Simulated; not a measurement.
# SiO, r2SCAN: a self-consistent calculation at fixed positions

Program: an electronic-structure code (development build), plane waves with its own PAW datasets. The system is an isolated atom, molecule or cluster in a periodic box.

## Input

Lengths are in Å, energies in eV and positions fractional. Keys for the starting density, mixing and convergence are left out.

```yaml
crystal:
  lattice:
    - [9.911746, 0.0, 0.0]
    - [0.0, 9.911746, 0.0]
    - [0.0, 0.0, 9.911746]
  atoms:
    - { symbol: Si, position: [0.5, 0.5, 0.402699618], spin: 4.0 }
    - { symbol: O, position: [0.5, 0.5, 0.597300382], spin: 0.0 }
kpoints:
  mp_grid: { grid: [1, 1, 1], shift: [0.0, 0.0, 0.0] }
magnetization:
  spin_polarized: true
scf:
  occupations: { method: gaussian, width: 0.0407 }
hamiltonian:
  pseudopotentials: { kind: paw }
  xc: r2scan
basis:
  ecutwfc: 500
```

## Result

- Free energy: -1203.2501 eV per cell, -601.6251 eV per atom (its zero depends on the PAW datasets)
- Energy extrapolated to zero smearing: -1203.2501 eV per cell
- Valence electrons: 10
- k-points at the start of the run: 1
- Spin: collinear, with every site's spin moment under 0.01 μB

Electrons near each atom are the smooth valence density's integral over a sphere (radii in Å: Si 1.40, O 0.95). The spheres may overlap, only waves up to 11 Å⁻¹ are summed, and the values aren't ionic charges.

| Atom | Electrons |
|---|---|
| Si 1 | 2.77 |
| O 2 | 5.38 |

Long-wave Fourier components of the smooth valence density, as its integral over the cell times exp(-iG·r), in electrons:

| h k l | d, Å | Re | Im |
|---|---|---|---|
| 0 0 1 | 9.912 | -7.64 | 1.81 |
| 0 1 0 | 9.912 | -9.37 | 0.00 |
| 1 0 0 | 9.912 | -9.37 | 0.00 |
| 0 1 1 | 7.009 | 7.17 | -1.85 |
| 0 1 -1 | 7.009 | 7.17 | 1.85 |
| 1 0 1 | 7.009 | 7.17 | -1.85 |
| 1 0 -1 | 7.009 | 7.17 | 1.85 |
| 1 1 0 | 7.009 | 8.80 | 0.00 |
| 1 -1 0 | 7.009 | 8.80 | 0.00 |
| 1 1 1 | 5.723 | -6.74 | 1.89 |
| 1 1 -1 | 5.723 | -6.74 | -1.89 |
| 1 -1 1 | 5.723 | -6.74 | 1.89 |
| 1 -1 -1 | 5.723 | -6.74 | -1.89 |
| 0 0 2 | 4.956 | 2.61 | -3.34 |

This state isn't known to be the ground state.
